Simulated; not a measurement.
# O2F4Sn4, r2SCAN: a self-consistent calculation at fixed positions

Program: an electronic-structure code (development build), plane waves with its own PAW datasets. The cell is disordered. It was generated, and needn't be a real material.

## Input

Lengths are in Å, energies in eV and positions fractional. Keys for the starting density, mixing and convergence are left out.

```yaml
crystal:
  lattice:
    - [5.974154, 0.307735, 0.252662]
    - [-0.159633, 5.709357, -1.648453]
    - [0.782239, -0.118758, 6.352685]
  atoms:
    - { symbol: O, position: [0.063438, 0.466798, 0.478446] }
    - { symbol: O, position: [0.249756, 0.535512, 0.831122] }
    - { symbol: F, position: [0.928233, 0.192994, 0.115877] }
    - { symbol: F, position: [0.201815, 0.608829, 0.204002] }
    - { symbol: F, position: [0.762892, 0.285742, 0.68326] }
    - { symbol: F, position: [0.879793, 0.024077, 0.372588] }
    - { symbol: Sn, position: [0.317378, 0.039623, 0.459841] }
    - { symbol: Sn, position: [0.407022, 0.164075, 0.97892] }
    - { symbol: Sn, position: [0.793385, 0.732449, 0.971334] }
    - { symbol: Sn, position: [0.608169, 0.527031, 0.418137] }
kpoints:
  mp_grid: { grid: [3, 3, 3], shift: [0.5, 0.0, 0.0] }
magnetization:
  spin_polarized: false
scf:
  occupations: { method: cold, width: 0.0267 }
  lower_state_search: "off"
hamiltonian:
  pseudopotentials: { kind: paw }
  xc: r2scan
basis:
  ecutwfc: 500
```

## Result

- Free energy: -28516.4485 eV per cell, -2851.6448 eV per atom (its zero depends on the PAW datasets)
- Energy extrapolated to zero smearing: -28516.4480 eV per cell
- Valence electrons: 96
- k-points at the start of the run: 14
- Spin: not polarised

Electrons near each atom are the smooth valence density's integral over a sphere (radii in Å: O 0.95, F 0.96, Sn 1.40). The spheres may overlap, only waves up to 11 Å⁻¹ are summed, and the values aren't ionic charges.

| Atom | Electrons |
|---|---|
| O 1 | 5.22 |
| O 2 | 5.26 |
| F 3 | 6.60 |
| F 4 | 6.55 |
| F 5 | 6.59 |
| F 6 | 6.60 |
| Sn 7 | 11.79 |
| Sn 8 | 11.80 |
| Sn 9 | 11.71 |
| Sn 10 | 11.76 |

Long-wave Fourier components of the smooth valence density, as the integral over the cell of the density times exp(-iG·r), in electrons:

| h k l | d, Å | Re | Im |
|---|---|---|---|
| 0 0 1 | 6.021 | -1.79 | -10.4 |
| 1 0 0 | 5.896 | -1.72 | 1.42 |
| 0 1 0 | 5.667 | -4.16 | -8.87 |
| 0 1 -1 | 4.938 | -0.76 | 7.32 |
| 1 0 1 | 4.635 | -0.49 | -2.89 |
| 1 1 0 | 4.220 | -4.56 | -0.21 |
| 1 -1 0 | 3.963 | 2.82 | -6.14 |
| 1 -1 1 | 3.961 | 9.84 | -3.30 |
| 1 0 -1 | 3.888 | 3.97 | 6.21 |
| 1 1 -1 | 3.631 | -10.2 | 22.6 |
| 0 1 1 | 3.617 | 5.08 | -0.07 |
| 1 1 1 | 3.303 | -15.6 | 9.76 |
| 0 1 -2 | 3.071 | 16.9 | -0.97 |
| 0 0 2 | 3.011 | 20.4 | 13.7 |

This state isn't known to be the ground state.
